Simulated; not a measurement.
# As4Hf4, r2SCAN: a self-consistent calculation at fixed positions

Program: an electronic-structure code (development build), plane waves with its own PAW datasets. The cell is a slab in vacuum. It was generated, and needn't be a real material.

## Input

Lengths are in Å, energies in eV and positions fractional. Keys for the starting density, mixing and convergence are left out.

```yaml
crystal:
  lattice:
    - [3.537114, 0.0, 0.0]
    - [0.131257, 5.065122, 0.0]
    - [0.0, 0.0, 18.693455]
  atoms:
    - { symbol: As, position: [0.479527, 0.74709, 0.073219] }
    - { symbol: As, position: [0.510956, 0.333051, 0.206268] }
    - { symbol: As, position: [0.453671, 0.786251, 0.330564] }
    - { symbol: As, position: [0.412955, 0.402098, 0.452452] }
    - { symbol: Hf, position: [0.996327, 0.291729, 0.056191] }
    - { symbol: Hf, position: [0.011057, 0.815001, 0.200218] }
    - { symbol: Hf, position: [0.92387, 0.330703, 0.333467] }
    - { symbol: Hf, position: [0.97408, 0.869547, 0.45476] }
kpoints:
  mp_grid: { grid: [5, 4, 1], shift: [0.0, 0.0, 0.0] }
magnetization:
  spin_polarized: false
scf:
  occupations: { method: fermi_dirac, width: 0.0276 }
  lower_state_search: "off"
hamiltonian:
  pseudopotentials: { kind: paw }
  xc: r2scan
basis:
  ecutwfc: 500
```

## Result

- Free energy: -82390.8276 eV per cell, -10298.8535 eV per atom (its zero depends on the PAW datasets)
- Energy extrapolated to zero smearing: -82390.8137 eV per cell
- Valence electrons: 164
- k-points at the start of the run: 11
- Spin: not polarised

Electrons near each atom are the smooth valence density's integral over a sphere (radii in Å: As 1.40, Hf 1.40). The spheres may overlap, only waves up to 11 Å⁻¹ are summed, and the values aren't ionic charges.

| Atom | Electrons |
|---|---|
| As 1 | 13.99 |
| As 2 | 14.05 |
| As 3 | 14.15 |
| As 4 | 14.05 |
| Hf 5 | 23.56 |
| Hf 6 | 23.69 |
| Hf 7 | 23.83 |
| Hf 8 | 23.68 |

Long-wave Fourier components of the smooth valence density, as its integral over the cell times exp(-iG·r), in electrons:

| h k l | d, Å | Re | Im |
|---|---|---|---|
| 0 0 1 | 18.694 | -9.57 | -101 |
| 0 0 2 | 9.347 | 7.93 | 5.56 |
| 0 0 3 | 6.231 | -1.72 | -38.1 |
| 0 1 0 | 5.065 | -6.97 | 2.64 |
| 0 1 1 | 4.889 | -1.41 | -4.13 |
| 0 1 -1 | 4.889 | -8.30 | -15.1 |
| 0 0 4 | 4.673 | 9.58 | -0.37 |
| 0 1 2 | 4.453 | 5.34 | -6.96 |
| 0 1 -2 | 4.453 | -2.20 | -2.27 |
| 0 1 3 | 3.930 | -19.0 | -23.3 |
| 0 1 -3 | 3.930 | -10.5 | -28.7 |
| 0 0 5 | 3.739 | -0.65 | -34.7 |
| 1 0 0 | 3.536 | 31.1 | 1.27 |
| 1 0 1 | 3.474 | 1.40 | -18.1 |

This state isn't known to be the ground state.
